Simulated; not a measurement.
# C8Sc6Ir2, a composed functional: a self-consistent calculation at fixed positions

Program: an electronic-structure code (development build), plane waves with its own PAW datasets. The cell is strained, with displaced atoms. It was generated, and needn't be a real material.

## Input

Lengths are in Å, energies in eV and positions fractional. Keys for the starting density, mixing and convergence are left out.

```yaml
crystal:
  lattice:
    - [5.564118, 0.000456, 0.004389]
    - [2.781561, -6.096263, 0.004308]
    - [1.468616, 0.001986, -5.360813]
  atoms:
    - { symbol: C, position: [0.313179, 0.246053, 0.913211] }
    - { symbol: C, position: [0.473884, 0.236807, 0.11678] }
    - { symbol: C, position: [0.76167, 0.711236, 0.068585] }
    - { symbol: C, position: [0.564661, 0.740242, 0.928653] }
    - { symbol: C, position: [0.035921, 0.742411, 0.426406] }
    - { symbol: C, position: [0.215326, 0.739086, 0.604925] }
    - { symbol: C, position: [0.96681, 0.249415, 0.586792] }
    - { symbol: C, position: [0.775262, 0.24286, 0.420608] }
    - { symbol: Sc, position: [0.22065, 0.619794, 0.991731] }
    - { symbol: Sc, position: [0.798395, 0.389425, 0.005147] }
    - { symbol: Sc, position: [0.293363, 0.38659, 0.489734] }
    - { symbol: Sc, position: [0.668681, 0.636616, 0.470828] }
    - { symbol: Sc, position: [0.750634, 0.99272, 0.766007] }
    - { symbol: Sc, position: [0.239952, 0.984239, 0.253826] }
    - { symbol: Ir, position: [0.256565, 0.014235, 0.752816] }
    - { symbol: Ir, position: [0.726743, 0.999459, 0.252026] }
kpoints:
  mp_grid: { grid: [4, 3, 4], shift: [0.5, 0.0, 0.0] }
magnetization:
  spin_polarized: false
scf:
  occupations: { method: fermi_dirac }
  lower_state_search: "off"
hamiltonian:
  pseudopotentials: { kind: paw }
  xc: { exchange: { slater: 0.53, rpbe: 0.47 }, correlation: pbe }
basis:
  ecutwfc: 420
```

## Result

- Free energy: -38072.1323 eV per cell, -2379.5083 eV per atom (its zero depends on the PAW datasets)
- Energy extrapolated to zero smearing: -38072.0602 eV per cell
- Valence electrons: 132
- k-points at the start of the run: 24
- Spin: not polarised

Electrons near each atom are the smooth valence density's integral over a sphere (radii in Å: C 1.06, Sc 1.40, Ir 1.40). The spheres may overlap, only waves up to 11 Å⁻¹ are summed, and the values aren't ionic charges.

| Atom | Electrons |
|---|---|
| C 1 | 3.95 |
| C 2 | 4.18 |
| C 3 | 4.20 |
| C 4 | 4.12 |
| C 5 | 3.95 |
| C 6 | 3.99 |
| C 7 | 3.93 |
| C 8 | 3.90 |
| Sc 9 | 9.97 |
| Sc 10 | 10.01 |
| Sc 11 | 10.04 |
| Sc 12 | 9.97 |
| Sc 13 | 10.11 |
| Sc 14 | 10.02 |
| Ir 15 | 16.44 |
| Ir 16 | 16.65 |

Long-wave Fourier components of the smooth valence density, as its integral over the cell times exp(-iG·r), in electrons:

| h k l | d, Å | Re | Im |
|---|---|---|---|
| 0 1 0 | 6.096 | 19.9 | 1.38 |
| 0 0 1 | 5.362 | 0.86 | -1.81 |
| 1 1 0 | 4.913 | -2.01 | 0.42 |
| 1 0 0 | 4.913 | -4.00 | -0.19 |
| 1 0 1 | 4.156 | 13.6 | 4.25 |
| 1 1 1 | 4.155 | 13.3 | -0.60 |
| 0 1 -1 | 4.028 | -1.46 | -0.82 |
| 0 1 1 | 4.025 | 0.46 | 1.48 |
| 1 1 -1 | 3.253 | -9.27 | -0.04 |
| 1 0 -1 | 3.252 | -13.9 | -0.04 |
| 1 2 0 | 3.240 | -2.16 | 1.29 |
| 1 -1 0 | 3.240 | 0.10 | 0.68 |
| 0 2 0 | 3.048 | 15.9 | -2.67 |
| 1 -1 1 | 2.993 | -9.44 | -1.72 |

This state isn't known to be the ground state.
